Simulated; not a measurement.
# CaO, PBE: a self-consistent calculation at fixed positions

Program: an electronic-structure code (development build), plane waves with its own PAW datasets. The cell matches entry 9006740 of the Crystallography Open Database, at 1.045 times its volume per atom.

## Input

Lengths are in Å, energies in eV and positions fractional. Keys for the starting density, mixing and convergence are left out.

```yaml
crystal:
  lattice:
    - [0.0, 2.52142277, 2.52142277]
    - [2.52142277, 0.0, 2.52142277]
    - [2.52142277, 2.52142277, 0.0]
  atoms:
    - { symbol: Ca, position: [0.0, 0.0, 0.0] }
    - { symbol: O, position: [0.5, 0.5, 0.5] }
kpoints:
  mp_grid: { grid: [6, 6, 6], shift: [0.0, 0.0, 0.0] }
magnetization:
  spin_polarized: false
scf:
  occupations: { method: fermi_dirac }
hamiltonian:
  pseudopotentials: { kind: paw }
  xc: pbe
basis:
  ecutwfc: 420
```

## Result

- Free energy: -2387.5835 eV per cell, -1193.7917 eV per atom (its zero depends on the PAW datasets)
- Energy extrapolated to zero smearing: -2387.5835 eV per cell
- Valence electrons: 16
- k-points at the start of the run: 16
- Spin: not polarised

Electrons near each atom are the smooth valence density's integral over a sphere (radii in Å: Ca 1.40, O 0.95). The spheres may overlap, only waves up to 11 Å⁻¹ are summed, and the values aren't ionic charges.

| Atom | Electrons |
|---|---|
| Ca 1 | 8.48 |
| O 2 | 5.59 |

Long-wave Fourier components of the smooth valence density, as its integral over the cell times exp(-iG·r), in electrons:

| h k l | d, Å | Re | Im |
|---|---|---|---|
| 0 0 1 | 2.912 | 1.02 | 0.00 |
| 0 1 0 | 2.912 | 1.02 | 0.00 |
| 1 0 0 | 2.912 | 1.02 | 0.00 |
| 1 1 1 | 2.912 | 1.02 | 0.00 |
| 0 1 1 | 2.521 | 8.81 | 0.00 |
| 1 0 1 | 2.521 | 8.81 | 0.00 |
| 1 1 0 | 2.521 | 8.81 | 0.00 |
| 0 1 -1 | 1.783 | 5.40 | 0.00 |
| 1 0 -1 | 1.783 | 5.40 | 0.00 |
| 1 1 2 | 1.783 | 5.40 | 0.00 |
| 1 -1 0 | 1.783 | 5.40 | 0.00 |
| 1 2 1 | 1.783 | 5.40 | 0.00 |
| 2 1 1 | 1.783 | 5.40 | 0.00 |
| 0 1 2 | 1.520 | 0.30 | 0.00 |

This state isn't known to be the ground state.
